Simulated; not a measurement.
# Sr4Hg2Mo2O12, PBE: a self-consistent calculation at fixed positions

Program: an electronic-structure code (development build), plane waves with its own PAW datasets. The cell is a slab in vacuum. It was generated, and needn't be a real material.

## Input

Lengths are in Å, energies in eV and positions fractional. Keys for the starting density, mixing and convergence are left out.

```yaml
crystal:
  lattice:
    - [5.69775, 0.0, 0.0]
    - [2.836417, -4.931767, 0.0]
    - [0.0, 0.0, 21.442914]
  atoms:
    - { symbol: Sr, position: [0.159176, 0.116231, 0.08074] }
    - { symbol: Sr, position: [0.754608, 0.818319, 0.289645] }
    - { symbol: Sr, position: [0.462313, 0.449979, 0.183998] }
    - { symbol: Sr, position: [0.103188, 0.132943, 0.402955] }
    - { symbol: Hg, position: [0.794296, 0.81719, 0.13053] }
    - { symbol: Hg, position: [0.447066, 0.461225, 0.346629] }
    - { symbol: Mo, position: [0.445449, 0.461854, 0.016017] }
    - { symbol: Mo, position: [0.104016, 0.154034, 0.245857] }
    - { symbol: O, position: [0.44077, 0.950334, 0.18386] }
    - { symbol: O, position: [0.098324, 0.616054, 0.40857] }
    - { symbol: O, position: [0.157138, 0.639535, 0.080889] }
    - { symbol: O, position: [0.745233, 0.327928, 0.291407] }
    - { symbol: O, position: [0.002582, 0.910993, 0.194335] }
    - { symbol: O, position: [0.588263, 0.624376, 0.410624] }
    - { symbol: O, position: [0.921599, 0.431242, 0.184052] }
    - { symbol: O, position: [0.565181, 0.092655, 0.385536] }
    - { symbol: O, position: [0.568889, 0.677569, 0.068241] }
    - { symbol: O, position: [0.234785, 0.350039, 0.282436] }
    - { symbol: O, position: [0.671974, 0.146141, 0.074617] }
    - { symbol: O, position: [0.311753, 0.854767, 0.291893] }
kpoints:
  mp_grid: { grid: [4, 4, 1], shift: [0.5, 0.5, 0.0] }
magnetization:
  spin_polarized: false
scf:
  occupations: { method: fermi_dirac }
  lower_state_search: "off"
hamiltonian:
  pseudopotentials: { kind: paw }
  xc: pbe
basis:
  ecutwfc: 420
```

## Result

- Free energy: -58518.7609 eV per cell, -2925.9380 eV per atom (its zero depends on the PAW datasets)
- Energy extrapolated to zero smearing: -58518.5104 eV per cell
- Valence electrons: 180
- k-points at the start of the run: 8
- Spin: not polarised

Electrons near each atom are the smooth valence density's integral over a sphere (radii in Å: Sr 1.40, Hg 1.40, Mo 1.40, O 0.95). The spheres may overlap, only waves up to 11 Å⁻¹ are summed, and the values aren't ionic charges.

| Atom | Electrons |
|---|---|
| Sr 1 | 8.04 |
| Sr 2 | 8.08 |
| Sr 3 | 8.04 |
| Sr 4 | 7.96 |
| Hg 5 | 19.06 |
| Hg 6 | 19.21 |
| Mo 7 | 12.62 |
| Mo 8 | 13.76 |
| O 9 | 5.67 |
| O 10 | 5.39 |
| O 11 | 5.65 |
| O 12 | 5.78 |
| O 13 | 5.71 |
| O 14 | 5.44 |
| O 15 | 5.71 |
| O 16 | 5.53 |
| O 17 | 5.59 |
| O 18 | 5.79 |
| O 19 | 5.64 |
| O 20 | 5.77 |

Long-wave Fourier components of the smooth valence density, as its integral over the cell times exp(-iG·r), in electrons:

| h k l | d, Å | Re | Im |
|---|---|---|---|
| 0 0 1 | 21.443 | 22.2 | -127 |
| 0 0 2 | 10.722 | -26.4 | -8.06 |
| 0 0 3 | 7.148 | 17.4 | -29.1 |
| 0 0 4 | 5.361 | -22.1 | -15.4 |
| 1 0 0 | 4.939 | -16.4 | -4.32 |
| 0 1 0 | 4.932 | -11.0 | 1.08 |
| 1 1 0 | 4.928 | 9.72 | 7.76 |
| 1 0 1 | 4.813 | -1.83 | 13.0 |
| 1 0 -1 | 4.813 | 1.97 | 3.24 |
| 0 1 1 | 4.806 | 3.14 | 10.7 |
| 0 1 -1 | 4.806 | 4.50 | 7.95 |
| 1 1 1 | 4.803 | -0.72 | 5.91 |
| 1 1 -1 | 4.803 | -2.59 | 9.29 |
| 1 0 2 | 4.486 | 4.39 | -15.1 |

This state isn't known to be the ground state.
